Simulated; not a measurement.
# Zn4Se4, a composed functional: a self-consistent calculation at fixed positions

Program: an electronic-structure code (development build), plane waves with its own PAW datasets. The cell is a slab in vacuum. It was generated, and needn't be a real material.

## Input

Lengths are in Å, energies in eV and positions fractional. Keys for the starting density, mixing and convergence are left out.

```yaml
crystal:
  lattice:
    - [4.064996, 0.0, 0.0]
    - [2.070315, -3.44842, 0.0]
    - [0.0, 0.0, 24.263829]
  atoms:
    - { symbol: Zn, position: [0.134216, 0.04644, 0.050861] }
    - { symbol: Zn, position: [0.425679, 0.556523, 0.188475] }
    - { symbol: Zn, position: [0.728469, 0.905897, 0.316596] }
    - { symbol: Zn, position: [0.065791, 0.236509, 0.459781] }
    - { symbol: Se, position: [0.427075, 0.540782, 0.091343] }
    - { symbol: Se, position: [0.741021, 0.894628, 0.208828] }
    - { symbol: Se, position: [0.101296, 0.295707, 0.355069] }
    - { symbol: Se, position: [0.323808, 0.643954, 0.49963] }
kpoints:
  mp_grid: { grid: [5, 5, 1], shift: [0.5, 0.0, 0.0] }
magnetization:
  spin_polarized: false
scf:
  occupations: { method: fermi_dirac }
  lower_state_search: "off"
hamiltonian:
  pseudopotentials: { kind: paw }
  xc: { exchange: r2scan, correlation: pbe }
basis:
  ecutwfc: 500
```

## Result

- Free energy: -35213.5907 eV per cell, -4401.6988 eV per atom (its zero depends on the PAW datasets)
- Energy extrapolated to zero smearing: -35213.5401 eV per cell
- Valence electrons: 112
- k-points at the start of the run: 13
- Spin: not polarised

Electrons near each atom are the smooth valence density's integral over a sphere (radii in Å: Zn 1.40, Se 1.40). The spheres may overlap, only waves up to 11 Å⁻¹ are summed, and the values aren't ionic charges.

| Atom | Electrons |
|---|---|
| Zn 1 | 11.40 |
| Zn 2 | 11.48 |
| Zn 3 | 11.22 |
| Zn 4 | 11.20 |
| Se 5 | 15.42 |
| Se 6 | 15.26 |
| Se 7 | 15.16 |
| Se 8 | 15.01 |

Long-wave Fourier components of the smooth valence density, as its integral over the cell times exp(-iG·r), in electrons:

| h k l | d, Å | Re | Im |
|---|---|---|---|
| 0 0 1 | 24.264 | -8.90 | -65.2 |
| 0 0 2 | 12.132 | 7.97 | -7.58 |
| 0 0 3 | 8.088 | -15.4 | -19.2 |
| 0 0 4 | 6.066 | 7.41 | -6.41 |
| 0 0 5 | 4.853 | -14.2 | -5.28 |
| 0 0 6 | 4.044 | 20.5 | -18.9 |
| 1 1 0 | 3.519 | 9.93 | -2.31 |
| 1 0 0 | 3.485 | -2.19 | -16.6 |
| 1 1 1 | 3.482 | 20.9 | 9.94 |
| 1 1 -1 | 3.482 | 7.44 | -0.96 |
| 0 0 7 | 3.466 | -48.6 | -28.1 |
| 1 0 1 | 3.450 | -10.2 | 9.10 |
| 1 0 -1 | 3.450 | -18.9 | 2.09 |
| 0 1 0 | 3.448 | -4.48 | 4.97 |

This state isn't known to be the ground state.
